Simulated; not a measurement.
# Zn, PBE: a self-consistent calculation at fixed positions

Program: an electronic-structure code (development build), plane waves with its own PAW datasets. The cell is a known structure type with other elements put in, then strained and with its atoms displaced. It was generated, and needn't be a real material.

## Input

Lengths are in Å, energies in eV and positions fractional. Keys for the starting density, mixing and convergence are left out.

```yaml
crystal:
  lattice:
    - [-1.61396, 1.609655, 1.586729]
    - [1.601796, -1.639167, 1.604077]
    - [1.588698, 1.613904, -1.61624]
  atoms:
    - { symbol: Zn, position: [0.965266, 0.940511, 0.962684] }
kpoints:
  mp_grid: { grid: [8, 8, 8], shift: [0.0, 0.5, 0.0] }
magnetization:
  spin_polarized: false
scf:
  occupations: { method: fermi_dirac }
  lower_state_search: "off"
hamiltonian:
  pseudopotentials: { kind: paw }
  xc: pbe
basis:
  ecutwfc: 420
```

## Result

- Free energy: -3318.9448 eV per cell, -3318.9448 eV per atom (its zero depends on the PAW datasets)
- Energy extrapolated to zero smearing: -3318.9399 eV per cell
- Valence electrons: 12
- k-points at the start of the run: 256
- Spin: not polarised

Electrons near each atom are the smooth valence density's integral over a sphere (radii in Å: Zn 1.40). The spheres may overlap, only waves up to 11 Å⁻¹ are summed, and the values aren't ionic charges.

| Atom | Electrons |
|---|---|
| Zn 1 | 11.18 |

Long-wave Fourier components of the smooth valence density, as its integral over the cell times exp(-iG·r), in electrons:

| h k l | d, Å | Re | Im |
|---|---|---|---|
| 0 1 -1 | 2.289 | 6.99 | 0.98 |
| 1 -1 0 | 2.285 | 6.97 | -1.09 |
| 1 0 -1 | 2.265 | 7.00 | -0.11 |
| 0 0 1 | 2.249 | 6.77 | 1.62 |
| 0 1 0 | 2.247 | 6.48 | 2.54 |
| 1 0 0 | 2.247 | 6.79 | 1.51 |
| 1 -1 1 | 1.611 | 5.23 | 0.41 |
| 1 1 -1 | 1.595 | 4.87 | 1.82 |
| 1 -1 -1 | 1.595 | 4.80 | -1.97 |
| 1 -2 1 | 1.325 | 4.01 | -1.22 |
| 0 1 -2 | 1.314 | 4.12 | -0.39 |
| 0 2 -1 | 1.313 | 3.60 | 2.03 |
| 1 1 -2 | 1.313 | 4.10 | 0.51 |
| 1 -2 0 | 1.312 | 3.57 | -2.09 |

This state isn't known to be the ground state.
